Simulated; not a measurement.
# Cu4Ga4Se8, r2SCAN +U: a self-consistent calculation at fixed positions

Program: an electronic-structure code (development build), plane waves with its own PAW datasets. The cell is a slab in vacuum. It was generated, and needn't be a real material.

## Input

Lengths are in Å, energies in eV and positions fractional. Keys for the starting density, mixing and convergence are left out.

```yaml
crystal:
  lattice:
    - [5.598622, 0.0, 0.0]
    - [-2.810807, 5.853973, 0.0]
    - [0.0, 0.0, 26.67633872]
  atoms:
    - { symbol: Cu, position: [0.127672, 0.230798, 0.41932786] }
    - { symbol: Cu, position: [0.285926, 0.647051, 0.60587313] }
    - { symbol: Cu, position: [0.372334, 0.82002, 0.46563579] }
    - { symbol: Cu, position: [0.561553, 0.239523, 0.65584583] }
    - { symbol: Ga, position: [0.520672, 0.03028, 0.31863443] }
    - { symbol: Ga, position: [0.690691, 0.44778, 0.51179205] }
    - { symbol: Ga, position: [0.826442, 0.660115, 0.36882477] }
    - { symbol: Ga, position: [0.967457, 0.048958, 0.56002362] }
    - { symbol: Se, position: [0.80316, 0.144573, 0.4881831] }
    - { symbol: Se, position: [0.96996, 0.550882, 0.68136557] }
    - { symbol: Se, position: [0.502166, 0.539532, 0.43950511] }
    - { symbol: Se, position: [0.661049, 0.936314, 0.63514676] }
    - { symbol: Se, position: [0.173307, 0.892425, 0.39527506] }
    - { symbol: Se, position: [0.361642, 0.325963, 0.57985555] }
    - { symbol: Se, position: [0.905074, 0.34338, 0.34597071] }
    - { symbol: Se, position: [0.126935, 0.752893, 0.53484833] }
kpoints:
  mp_grid: { grid: [4, 3, 1], shift: [0.5, 0.5, 0.0] }
magnetization:
  spin_polarized: false
scf:
  occupations: { method: fermi_dirac }
  lower_state_search: "off"
hamiltonian:
  pseudopotentials: { kind: paw }
  xc: r2scan
  hubbard:
    projectors: all-electron-ortho-atomic
    sites: [{ species: Cu, l: d, u_eff: 4.97 }]
efield:
  axis: 3
  dipole_correction: true
basis:
  ecutwfc: 500
```

## Result

- Free energy: -85510.4255 eV per cell, -5344.4016 eV per atom (its zero depends on the PAW datasets)
- Energy extrapolated to zero smearing: -85510.3073 eV per cell
- Valence electrons: 256
- k-points at the start of the run: 6
- Spin: not polarised

Electrons near each atom are the smooth valence density's integral over a sphere (radii in Å: Cu 1.40, Ga 1.40, Se 1.40). The spheres may overlap, only waves up to 11 Å⁻¹ are summed, and the values aren't ionic charges.

| Atom | Electrons |
|---|---|
| Cu 1 | 18.68 |
| Cu 2 | 18.76 |
| Cu 3 | 18.87 |
| Cu 4 | 18.42 |
| Ga 5 | 11.78 |
| Ga 6 | 12.12 |
| Ga 7 | 12.47 |
| Ga 8 | 12.27 |
| Se 9 | 15.23 |
| Se 10 | 14.77 |
| Se 11 | 15.26 |
| Se 12 | 15.04 |
| Se 13 | 15.52 |
| Se 14 | 15.26 |
| Se 15 | 15.13 |
| Se 16 | 15.27 |

Eigenvalues of the Hubbard occupation matrices (for one spin):

- Cu 1 3d: 0.98 0.98 0.99 0.99 0.99
- Cu 2 3d: 0.97 0.97 0.98 0.99 0.99
- Cu 3 3d: 0.97 0.98 0.99 0.99 0.99
- Cu 4 3d: 0.95 0.98 0.99 0.99 1.00

Long-wave Fourier components of the smooth valence density, as its integral over the cell times exp(-iG·r), in electrons:

| h k l | d, Å | Re | Im |
|---|---|---|---|
| 0 0 1 | 26.676 | -198 | 6.27 |
| 0 0 2 | 13.338 | 72.3 | -4.43 |
| 0 0 3 | 8.892 | 28.0 | -5.39 |
| 0 0 4 | 6.669 | -48.5 | 15.1 |
| 0 1 0 | 5.854 | -3.24 | -3.66 |
| 0 1 1 | 5.718 | -0.77 | -13.1 |
| 0 1 -1 | 5.718 | 2.58 | 11.0 |
| 0 1 2 | 5.360 | 4.24 | 18.2 |
| 0 1 -2 | 5.360 | 2.77 | 1.38 |
| 0 0 5 | 5.335 | 12.9 | -16.9 |
| 1 -1 0 | 5.055 | -36.6 | -1.64 |
| 1 0 0 | 5.047 | -3.09 | -8.39 |
| 1 -1 1 | 4.966 | 16.3 | -11.1 |
| 1 -1 -1 | 4.966 | 17.0 | 2.77 |

This state isn't known to be the ground state.
